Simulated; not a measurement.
# O3PbTi, r2SCAN +U: a self-consistent calculation at fixed positions

Program: an electronic-structure code (development build), plane waves with its own PAW datasets. The cell is strained, with displaced atoms. It was generated, and needn't be a real material.

## Input

Lengths are in Å, energies in eV and positions fractional. Keys for the starting density, mixing and convergence are left out.

```yaml
crystal:
  lattice:
    - [3.91759822, -0.04463782, -0.01006595]
    - [-0.04463782, 3.98315199, 0.01668197]
    - [-0.01066131, 0.01766864, 4.11180576]
  atoms:
    - { symbol: O, position: [0.51486674, 0.98092412, 0.60023876] }
    - { symbol: O, position: [0.97345644, 0.49528428, 0.62357188] }
    - { symbol: O, position: [0.48552672, 0.49783957, 0.13077506] }
    - { symbol: Pb, position: [0.99007217, 0.9900134, 0.00700818] }
    - { symbol: Ti, position: [0.50212255, 0.50046426, 0.5133395] }
kpoints:
  mp_grid: { grid: [5, 5, 5], shift: [0.5, 0.5, 0.5] }
magnetization:
  spin_polarized: true
scf:
  occupations: { method: fermi_dirac, width: 0.0312 }
hamiltonian:
  pseudopotentials: { kind: paw }
  xc: r2scan
  hubbard:
    projectors: atomic
    sites:
      - { species: Ti, l: d, u_eff: 3.6 }
      - { species: O, l: p, u_eff: 2.43 }
basis:
  ecutwfc: 500
```

## Result

- Free energy: -16129.6151 eV per cell, -3225.9230 eV per atom (its zero depends on the PAW datasets)
- Energy extrapolated to zero smearing: -16129.6151 eV per cell
- Valence electrons: 44
- k-points at the start of the run: 63
- Spin: collinear, with every site's spin moment under 0.01 μB

Electrons near each atom are the smooth valence density's integral over a sphere (radii in Å: O 0.95, Pb 1.40, Ti 1.40). The spheres may overlap, only waves up to 11 Å⁻¹ are summed, and the values aren't ionic charges.

| Atom | Electrons |
|---|---|
| O 1 | 5.76 |
| O 2 | 5.78 |
| O 3 | 5.94 |
| Pb 4 | 11.78 |
| Ti 5 | 12.60 |

Long-wave Fourier components of the smooth valence density, as the integral over the cell of the density times exp(-iG·r), in electrons:

| h k l | d, Å | Re | Im |
|---|---|---|---|
| 0 0 1 | 4.112 | -3.58 | 3.22 |
| 0 1 0 | 3.982 | -4.37 | 1.02 |
| 1 0 0 | 3.917 | -4.36 | 1.58 |
| 0 1 1 | 2.873 | 10.3 | 1.85 |
| 0 1 -1 | 2.849 | 10.7 | -1.76 |
| 1 0 -1 | 2.843 | 12.4 | -3.56 |
| 1 0 1 | 2.829 | 10.2 | 1.96 |
| 1 -1 0 | 2.825 | 9.49 | 0.58 |
| 1 1 0 | 2.761 | 9.18 | 0.19 |
| 1 -1 -1 | 2.339 | 7.81 | 7.26 |
| 1 -1 1 | 2.318 | 7.94 | -7.24 |
| 1 1 1 | 2.295 | 8.61 | -5.54 |
| 1 1 -1 | 2.290 | 6.78 | 8.74 |
| 0 0 2 | 2.056 | 10.1 | -10.7 |

This state isn't known to be the ground state.
